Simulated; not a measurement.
# SnLuAu, r2SCAN: a self-consistent calculation at fixed positions

Program: an electronic-structure code (development build), plane waves with its own PAW datasets. The cell is a known structure type with other elements put in, then strained and with its atoms displaced. It was generated, and needn't be a real material.

## Input

Lengths are in Å, energies in eV and positions fractional. Keys for the starting density, mixing and convergence are left out.

```yaml
crystal:
  lattice:
    - [-0.002181, 3.366174, 3.280156]
    - [3.340593, 0.010841, 3.267134]
    - [3.32772, 3.34028, 0.023714]
  atoms:
    - { symbol: Sn, position: [0.984618, 0.984248, 0.049413] }
    - { symbol: Lu, position: [0.460022, 0.531111, 0.489124] }
    - { symbol: Au, position: [0.228013, 0.246805, 0.289994] }
kpoints:
  mp_grid: { grid: [5, 5, 5], shift: [0.5, 0.0, 0.0] }
magnetization:
  spin_polarized: false
scf:
  occupations: { method: cold, width: 0.2374 }
  lower_state_search: "off"
hamiltonian:
  pseudopotentials: { kind: paw }
  xc: r2scan
basis:
  ecutwfc: 500
```

## Result

- Free energy: -33948.2825 eV per cell, -11316.0942 eV per atom (its zero depends on the PAW datasets)
- Energy extrapolated to zero smearing: -33948.2818 eV per cell
- Valence electrons: 58
- k-points at the start of the run: 63
- Spin: not polarised

Electrons near each atom are the smooth valence density's integral over a sphere (radii in Å: Sn 1.40, Lu 1.40, Au 1.40). The spheres may overlap, only waves up to 11 Å⁻¹ are summed, and the values aren't ionic charges.

| Atom | Electrons |
|---|---|
| Sn 1 | 12.33 |
| Lu 2 | 22.88 |
| Au 3 | 18.08 |

Long-wave Fourier components of the smooth valence density, as the integral over the cell of the density times exp(-iG·r), in electrons:

| h k l | d, Å | Re | Im |
|---|---|---|---|
| 1 0 0 | 3.843 | -7.08 | -17.8 |
| 1 1 1 | 3.840 | -8.15 | 10.5 |
| 0 1 0 | 3.822 | -8.92 | -9.28 |
| 0 0 1 | 3.803 | -13.5 | -17.8 |
| 1 0 1 | 3.348 | 13.3 | 5.29 |
| 0 1 1 | 3.335 | 14.3 | -1.25 |
| 1 1 0 | 3.262 | 14.1 | 0.72 |
| 1 -1 0 | 2.368 | 28.5 | 7.35 |
| 1 1 2 | 2.357 | 28.5 | -2.86 |
| 2 1 1 | 2.349 | 28.7 | 5.60 |
| 1 2 1 | 2.336 | 29.5 | -1.77 |
| 1 0 -1 | 2.328 | 28.1 | 8.46 |
| 0 1 -1 | 2.323 | 28.1 | 1.09 |
| 2 0 1 | 2.021 | -5.62 | -0.47 |

This state isn't known to be the ground state.
